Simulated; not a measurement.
# Si4Dy12Fe2, a composed functional: a self-consistent calculation at fixed positions

Program: an electronic-structure code (development build), plane waves with its own PAW datasets. The cell is a slab in vacuum. It was generated, and needn't be a real material.

## Input

Lengths are in Å, energies in eV and positions fractional. Keys for the starting density, mixing and convergence are left out.

```yaml
crystal:
  lattice:
    - [7.733072, 0.0, 0.0]
    - [-0.077022, 3.812131, 0.0]
    - [0.0, 0.0, 25.302959]
  atoms:
    - { symbol: Si, position: [0.225971, 0.961216, 0.217572] }
    - { symbol: Si, position: [0.6885, 0.973501, 0.4844] }
    - { symbol: Si, position: [0.244252, 0.968405, 0.042292] }
    - { symbol: Si, position: [0.721687, 0.999979, 0.306857] }
    - { symbol: Dy, position: [0.939323, 0.524862, 0.02612] }
    - { symbol: Dy, position: [0.416643, 0.484645, 0.294799] }
    - { symbol: Dy, position: [0.94427, 0.509437, 0.238531] }
    - { symbol: Dy, position: [0.390579, 0.448304, 0.501919] }
    - { symbol: Dy, position: [0.328669, 0.442752, 0.137499] }
    - { symbol: Dy, position: [0.816362, 0.441585, 0.398337] }
    - { symbol: Fe, position: [0.718134, 0.486899, 0.132389] }
    - { symbol: Fe, position: [0.194808, 0.506926, 0.393865] }
    - { symbol: Dy, position: [0.582856, 0.944789, 0.186512] }
    - { symbol: Dy, position: [0.065797, 0.986767, 0.45827] }
    - { symbol: Dy, position: [0.634649, 0.998269, 0.065966] }
    - { symbol: Dy, position: [0.084604, 0.979531, 0.330306] }
    - { symbol: Dy, position: [0.976024, 0.039814, 0.128513] }
    - { symbol: Dy, position: [0.445076, 0.961364, 0.397949] }
kpoints:
  mp_grid: { grid: [3, 5, 1], shift: [0.5, 0.0, 0.0] }
magnetization:
  spin_polarized: false
scf:
  occupations: { method: fermi_dirac }
  lower_state_search: "off"
hamiltonian:
  pseudopotentials: { kind: paw }
  xc:
    exchange: { pbe: { weight: 1.0, kappa: 1.097, mu: 0.2547 } }
    correlation: { pbe: { weight: 1.0, beta: 0.0782 } }
basis:
  ecutwfc: 420
```

## Result

- Free energy: -139316.4945 eV per cell, -7739.8053 eV per atom (its zero depends on the PAW datasets)
- Energy extrapolated to zero smearing: -139312.4431 eV per cell
- Valence electrons: 288
- k-points at the start of the run: 8
- Spin: not polarised

Electrons near each atom are the smooth valence density's integral over a sphere (radii in Å: Si 1.40, Dy 1.40, Fe 1.40). The spheres may overlap, only waves up to 11 Å⁻¹ are summed, and the values aren't ionic charges.

| Atom | Electrons |
|---|---|
| Si 1 | 3.42 |
| Si 2 | 3.13 |
| Si 3 | 3.05 |
| Si 4 | 3.26 |
| Dy 5 | 17.97 |
| Dy 6 | 17.96 |
| Dy 7 | 17.98 |
| Dy 8 | 17.94 |
| Dy 9 | 18.06 |
| Dy 10 | 18.01 |
| Fe 11 | 16.03 |
| Fe 12 | 15.98 |
| Dy 13 | 18.23 |
| Dy 14 | 18.12 |
| Dy 15 | 18.16 |
| Dy 16 | 18.21 |
| Dy 17 | 18.14 |
| Dy 18 | 18.14 |

Long-wave Fourier components of the smooth valence density, as its integral over the cell times exp(-iG·r), in electrons:

| h k l | d, Å | Re | Im |
|---|---|---|---|
| 0 0 1 | 25.303 | -14.9 | -174 |
| 0 0 2 | 12.652 | 18.2 | -3.14 |
| 0 0 3 | 8.434 | -21.1 | -79.8 |
| 1 0 0 | 7.731 | 9.21 | -3.99 |
| 1 0 1 | 7.394 | 5.61 | 39.7 |
| 1 0 -1 | 7.394 | 5.63 | 49.5 |
| 1 0 2 | 6.597 | 40.5 | 13.1 |
| 1 0 -2 | 6.597 | -29.9 | -14.5 |
| 0 0 4 | 6.326 | -29.5 | 10.5 |
| 1 0 3 | 5.699 | 29.4 | -10.1 |
| 1 0 -3 | 5.699 | 15.5 | 5.60 |
| 0 0 5 | 5.061 | -1.79 | 0.54 |
| 1 0 4 | 4.896 | 7.69 | -2.26 |
| 1 0 -4 | 4.896 | 6.49 | -4.93 |

This state isn't known to be the ground state.
